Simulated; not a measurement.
# Ca2Mn2Bi4, PBE with spin-orbit coupling: a self-consistent calculation at fixed positions

Program: an electronic-structure code (development build), plane waves with its own PAW datasets. The cell is strained, with displaced atoms. It was generated, and needn't be a real material.

## Input

Lengths are in Å, energies in eV and positions fractional. Keys for the starting density, mixing and convergence are left out.

```yaml
crystal:
  lattice:
    - [4.527983, -0.022103, 0.002921]
    - [-0.022103, 4.385291, -0.020861]
    - [0.007191, -0.051363, 10.902155]
  atoms:
    - { symbol: Ca, position: [0.975418, 0.487765, 0.719771] }
    - { symbol: Ca, position: [0.468372, 0.99748, 0.273958] }
    - { symbol: Mn, position: [0.978012, 0.996009, 0.999265], spin: 4.5, spin_axis: [0.00066, -0.00471, 0.99999] }
    - { symbol: Mn, position: [0.517311, 0.494639, 0.999569], spin: -4.5, spin_axis: [0.00066, -0.00471, 0.99999] }
    - { symbol: Bi, position: [0.99249, 0.008599, 0.493764] }
    - { symbol: Bi, position: [0.49793, 0.491589, 0.498219] }
    - { symbol: Bi, position: [0.015506, 0.494902, 0.162469] }
    - { symbol: Bi, position: [0.484512, 0.014252, 0.836153] }
kpoints:
  mp_grid: { grid: [4, 4, 2], shift: [0.0, 0.5, 0.5] }
magnetization:
  noncollinear: true
  spin_orbit: true
scf:
  occupations: { method: fermi_dirac, width: 0.0671 }
hamiltonian:
  pseudopotentials: { kind: paw_fr }
  xc: pbe
basis:
  ecutwfc: 420
```

## Result

- Free energy: -61187.3443 eV per cell, -7648.4180 eV per atom (its zero depends on the PAW datasets)
- Energy extrapolated to zero smearing: -61187.3187 eV per cell
- Valence electrons: 110
- k-points at the start of the run: 32
- Spin: spinor wavefunctions
- Total spin moment of the cell: about (0.0, 0.0, 0.0) μB

Electrons near each atom are the smooth valence density's integral over a sphere (radii in Å: Ca 1.40, Mn 1.40, Bi 1.40). The spheres may overlap, only waves up to 11 Å⁻¹ are summed, and the values aren't ionic charges. The spin moments are the program's own, under a smooth weight round each atom that overlaps its neighbours', so an atom can show some of a neighbour's spin and they needn't add up to the total.

| Atom | Electrons | Spin moment (x, y, z), μB |
|---|---|---|
| Ca 1 | 8.42 | 0.00, 0.00, 0.00 |
| Ca 2 | 8.44 | 0.00, 0.00, 0.00 |
| Mn 3 | 14.02 | -0.61, -0.94, 3.39 |
| Mn 4 | 14.02 | 0.64, 0.93, -3.38 |
| Bi 5 | 12.99 | 0.00, 0.00, -0.01 |
| Bi 6 | 12.98 | 0.00, 0.00, 0.01 |
| Bi 7 | 13.05 | 0.00, 0.00, 0.00 |
| Bi 8 | 13.05 | 0.00, 0.00, 0.00 |

Long-wave Fourier components of the smooth valence density, as its integral over the cell times exp(-iG·r), in electrons:

| h k l | d, Å | Re | Im |
|---|---|---|---|
| 0 0 1 | 10.902 | 12.2 | -0.61 |
| 0 0 2 | 5.451 | 24.3 | 0.72 |
| 1 0 0 | 4.528 | -0.01 | 0.98 |
| 0 1 0 | 4.385 | -0.01 | -3.05 |
| 1 0 1 | 4.183 | -2.67 | -3.11 |
| 1 0 -1 | 4.180 | 2.22 | 6.27 |
| 0 1 -1 | 4.082 | -0.95 | -3.43 |
| 0 1 1 | 4.055 | 1.29 | 4.28 |
| 0 0 3 | 3.634 | -8.51 | -1.03 |
| 1 0 2 | 3.485 | 0.86 | -15.6 |
| 1 0 -2 | 3.481 | -0.48 | 24.0 |
| 0 1 -2 | 3.433 | -0.64 | -20.9 |
| 0 1 2 | 3.401 | -0.03 | 20.3 |
| 1 -1 0 | 3.166 | 9.83 | -1.80 |

This state isn't known to be the ground state.
